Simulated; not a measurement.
# Rh3LaB, PBE: a self-consistent calculation at fixed positions

Program: an electronic-structure code (development build), plane waves with its own PAW datasets. The cell is strained, with displaced atoms. It was generated, and needn't be a real material.

## Input

Lengths are in Å, energies in eV and positions fractional. Keys for the starting density, mixing and convergence are left out.

```yaml
crystal:
  lattice:
    - [4.147435, -0.047285, -0.057933]
    - [-0.047285, 4.262387, -0.064415]
    - [-0.057933, -0.064415, 4.29389]
  atoms:
    - { symbol: Rh, position: [0.009048, 0.486451, 0.524248] }
    - { symbol: Rh, position: [0.515792, 0.060771, 0.549156] }
    - { symbol: Rh, position: [0.48724, 0.47799, 0.011497] }
    - { symbol: La, position: [0.009787, 0.028835, 0.972149] }
    - { symbol: B, position: [0.48107, 0.523464, 0.49465] }
kpoints:
  mp_grid: { grid: [4, 4, 4], shift: [0.0, 0.0, 0.0] }
magnetization:
  spin_polarized: false
scf:
  occupations: { method: fermi_dirac }
  lower_state_search: "off"
hamiltonian:
  pseudopotentials: { kind: paw }
  xc: pbe
basis:
  ecutwfc: 420
```

## Result

- Free energy: -25617.1156 eV per cell, -5123.4231 eV per atom (its zero depends on the PAW datasets)
- Energy extrapolated to zero smearing: -25617.0622 eV per cell
- Valence electrons: 65
- k-points at the start of the run: 36
- Spin: not polarised

Electrons near each atom are the smooth valence density's integral over a sphere (radii in Å: Rh 1.40, La 1.40, B 1.15). The spheres may overlap, only waves up to 11 Å⁻¹ are summed, and the values aren't ionic charges.

| Atom | Electrons |
|---|---|
| Rh 1 | 16.58 |
| Rh 2 | 16.60 |
| Rh 3 | 16.52 |
| La 4 | 8.52 |
| B 5 | 3.40 |

Long-wave Fourier components of the smooth valence density, as its integral over the cell times exp(-iG·r), in electrons:

| h k l | d, Å | Re | Im |
|---|---|---|---|
| 0 0 1 | 4.291 | -8.27 | 6.23 |
| 0 1 0 | 4.260 | -9.82 | -8.88 |
| 1 0 0 | 4.146 | -8.80 | -1.15 |
| 0 1 -1 | 3.071 | -5.68 | -0.67 |
| 1 0 -1 | 3.024 | -5.53 | -1.27 |
| 1 -1 0 | 3.006 | -4.91 | -1.25 |
| 0 1 1 | 2.978 | -2.90 | 5.23 |
| 1 0 1 | 2.941 | -6.04 | -1.39 |
| 1 1 0 | 2.937 | -4.52 | 5.94 |
| 1 1 -1 | 2.471 | 27.4 | 1.55 |
| 1 -1 1 | 2.463 | 27.6 | -3.46 |
| 1 -1 -1 | 2.461 | 26.6 | 4.80 |
| 1 1 1 | 2.379 | 24.2 | -6.06 |
| 0 0 2 | 2.146 | 22.7 | -6.88 |

This state isn't known to be the ground state.
